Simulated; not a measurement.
# TmHg, PBE: a self-consistent calculation at fixed positions

Program: an electronic-structure code (development build), plane waves with its own PAW datasets. The cell is a known structure type with other elements put in, at an estimated volume. It was generated, and needn't be a real material.

## Input

Lengths are in Å, energies in eV and positions fractional. Keys for the starting density, mixing and convergence are left out.

```yaml
crystal:
  lattice:
    - [3.669427, 0.0, 0.0]
    - [0.0, 3.669427, 0.0]
    - [0.0, 0.0, 3.669427]
  atoms:
    - { symbol: Tm, position: [0.0, 0.0, 0.0] }
    - { symbol: Hg, position: [0.5, 0.5, 0.5] }
kpoints:
  mp_grid: { grid: [5, 5, 5], shift: [0.5, 0.5, 0.5] }
magnetization:
  spin_polarized: false
scf:
  occupations: { method: fermi_dirac }
  lower_state_search: "off"
hamiltonian:
  pseudopotentials: { kind: paw }
  xc: pbe
basis:
  ecutwfc: 420
```

## Result

- Free energy: -26725.9842 eV per cell, -13362.9921 eV per atom (its zero depends on the PAW datasets)
- Energy extrapolated to zero smearing: -26725.7973 eV per cell
- Valence electrons: 43
- k-points at the start of the run: 10
- Spin: not polarised

Electrons near each atom are the smooth valence density's integral over a sphere (radii in Å: Tm 1.40, Hg 1.40). The spheres may overlap, only waves up to 11 Å⁻¹ are summed, and the values aren't ionic charges.

| Atom | Electrons |
|---|---|
| Tm 1 | 20.91 |
| Hg 2 | 18.65 |

Long-wave Fourier components of the smooth valence density, as its integral over the cell times exp(-iG·r), in electrons:

| h k l | d, Å | Re | Im |
|---|---|---|---|
| 0 0 1 | 3.669 | 3.00 | 0.00 |
| 0 1 0 | 3.669 | 3.00 | 0.00 |
| 1 0 0 | 3.669 | 3.00 | 0.00 |
| 0 1 1 | 2.595 | 25.3 | 0.00 |
| 0 1 -1 | 2.595 | 25.3 | 0.00 |
| 1 0 1 | 2.595 | 25.3 | 0.00 |
| 1 0 -1 | 2.595 | 25.3 | 0.00 |
| 1 1 0 | 2.595 | 25.3 | 0.00 |
| 1 -1 0 | 2.595 | 25.3 | 0.00 |
| 1 1 1 | 2.119 | 4.00 | 0.00 |
| 1 1 -1 | 2.119 | 4.00 | 0.00 |
| 1 -1 1 | 2.119 | 4.00 | 0.00 |
| 1 -1 -1 | 2.119 | 4.00 | 0.00 |
| 0 0 2 | 1.835 | 17.3 | 0.00 |

This state isn't known to be the ground state.
